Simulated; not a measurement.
# C2PdCs2, a composed functional: a self-consistent calculation at fixed positions

Program: an electronic-structure code (development build), plane waves with its own PAW datasets. The cell is a known structure type with other elements put in, then strained and with its atoms displaced. It was generated, and needn't be a real material.

## Input

Lengths are in Å, energies in eV and positions fractional. Keys for the starting density, mixing and convergence are left out.

```yaml
crystal:
  lattice:
    - [5.424918, -0.0335, 0.033681]
    - [-2.741471, 4.869452, 0.02812]
    - [0.032776, 0.050521, 5.268648]
  atoms:
    - { symbol: C, position: [0.991326, 0.993103, 0.372782] }
    - { symbol: C, position: [0.00473, 0.996737, 0.615019] }
    - { symbol: Pd, position: [0.990064, 0.00089, 0.000533] }
    - { symbol: Cs, position: [0.329417, 0.682182, 0.27062] }
    - { symbol: Cs, position: [0.6316, 0.324262, 0.714034] }
kpoints:
  mp_grid: { grid: [4, 4, 4], shift: [0.5, 0.0, 0.5] }
magnetization:
  spin_polarized: false
scf:
  occupations: { method: fermi_dirac }
  lower_state_search: "off"
hamiltonian:
  pseudopotentials: { kind: paw }
  xc: { exchange: slater, correlation: lda }
basis:
  ecutwfc: 420
```

## Result

- Free energy: -18339.9794 eV per cell, -3667.9959 eV per atom (its zero depends on the PAW datasets)
- Energy extrapolated to zero smearing: -18339.9794 eV per cell
- Valence electrons: 44
- k-points at the start of the run: 32
- Spin: not polarised

Electrons near each atom are the smooth valence density's integral over a sphere (radii in Å: C 1.06, Pd 1.40, Cs 1.40). The spheres may overlap, only waves up to 11 Å⁻¹ are summed, and the values aren't ionic charges.

| Atom | Electrons |
|---|---|
| C 1 | 4.25 |
| C 2 | 4.21 |
| Pd 3 | 17.58 |
| Cs 4 | 6.69 |
| Cs 5 | 6.69 |

Long-wave Fourier components of the smooth valence density, as its integral over the cell times exp(-iG·r), in electrons:

| h k l | d, Å | Re | Im |
|---|---|---|---|
| 0 0 1 | 5.268 | 8.48 | -0.34 |
| 0 1 0 | 4.852 | 17.0 | 0.23 |
| 1 -1 0 | 4.760 | 16.4 | 0.13 |
| 1 0 0 | 4.710 | 15.3 | 0.24 |
| 0 1 1 | 3.603 | 17.2 | -0.17 |
| 1 0 1 | 3.547 | 3.72 | -0.36 |
| 0 1 -1 | 3.535 | 2.58 | 0.44 |
| 1 -1 1 | 3.535 | 16.7 | 2.19 |
| 1 -1 -1 | 3.529 | 2.77 | 0.59 |
| 1 0 -1 | 3.477 | 15.9 | 1.47 |
| 1 -2 0 | 2.793 | 20.1 | 1.39 |
| 1 1 0 | 2.763 | 19.7 | 1.28 |
| 2 -1 0 | 2.712 | 19.0 | 2.55 |
| 0 0 2 | 2.634 | 6.59 | -0.47 |

This state isn't known to be the ground state.
